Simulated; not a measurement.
# Pb4O2F2Cl2, r2SCAN: a self-consistent calculation at fixed positions

Program: an electronic-structure code (development build), plane waves with its own PAW datasets. The cell is strained, with displaced atoms. It was generated, and needn't be a real material.

## Input

Lengths are in Å, energies in eV and positions fractional. Keys for the starting density, mixing and convergence are left out.

```yaml
crystal:
  lattice:
    - [-5.884119, 0.103764, -0.024785]
    - [0.103851, -5.732965, 0.022897]
    - [-0.024766, 2.841412, 6.141504]
  atoms:
    - { symbol: Pb, position: [0.779541, 0.907431, 0.302882] }
    - { symbol: Pb, position: [0.228295, 0.385498, 0.284635] }
    - { symbol: Pb, position: [0.778315, 0.581995, 0.70283] }
    - { symbol: Pb, position: [0.201402, 0.089654, 0.69461] }
    - { symbol: O, position: [0.97371, 0.248327, 0.498748] }
    - { symbol: O, position: [0.001226, 0.745684, 0.502318] }
    - { symbol: F, position: [0.50172, 0.258683, 0.49717] }
    - { symbol: F, position: [0.492395, 0.741119, 0.488511] }
    - { symbol: Cl, position: [0.789901, 0.268274, 0.01449] }
    - { symbol: Cl, position: [0.222802, 0.746899, 0.01119] }
kpoints:
  mp_grid: { grid: [3, 4, 3], shift: [0.0, 0.5, 0.5] }
magnetization:
  spin_polarized: false
scf:
  occupations: { method: fermi_dirac, width: 0.0612 }
  lower_state_search: "off"
hamiltonian:
  pseudopotentials: { kind: paw }
  xc: r2scan
basis:
  ecutwfc: 500
```

## Result

- Free energy: -52613.4768 eV per cell, -5261.3477 eV per atom (its zero depends on the PAW datasets)
- Energy extrapolated to zero smearing: -52613.4768 eV per cell
- Valence electrons: 96
- k-points at the start of the run: 18
- Spin: not polarised

Electrons near each atom are the smooth valence density's integral over a sphere (radii in Å: Pb 1.40, O 0.95, F 0.96, Cl 1.28). The spheres may overlap, only waves up to 11 Å⁻¹ are summed, and the values aren't ionic charges.

| Atom | Electrons |
|---|---|
| Pb 1 | 11.93 |
| Pb 2 | 11.80 |
| Pb 3 | 11.90 |
| Pb 4 | 11.91 |
| O 5 | 5.73 |
| O 6 | 5.69 |
| F 7 | 6.72 |
| F 8 | 6.71 |
| Cl 9 | 6.20 |
| Cl 10 | 6.19 |

Long-wave Fourier components of the smooth valence density, as its integral over the cell times exp(-iG·r), in electrons:

| h k l | d, Å | Re | Im |
|---|---|---|---|
| 0 0 1 | 6.153 | -26.1 | -1.82 |
| 1 0 0 | 5.881 | 9.52 | 0.84 |
| 0 1 0 | 5.210 | -0.94 | -1.52 |
| 0 1 -1 | 5.179 | -0.63 | 0.99 |
| 1 0 -1 | 4.269 | 2.35 | -3.17 |
| 1 0 1 | 4.234 | 1.00 | 0.47 |
| 1 -1 0 | 3.971 | 11.9 | -0.45 |
| 1 -1 1 | 3.943 | 13.3 | 0.06 |
| 1 1 -1 | 3.833 | -16.2 | -1.38 |
| 1 1 0 | 3.832 | -8.06 | -2.16 |
| 0 1 1 | 3.348 | -1.61 | -0.66 |
| 0 1 -2 | 3.323 | 1.14 | 0.17 |
| 0 0 2 | 3.076 | 2.19 | -1.46 |
| 1 -1 -1 | 2.945 | -33.7 | 1.16 |

This state isn't known to be the ground state.
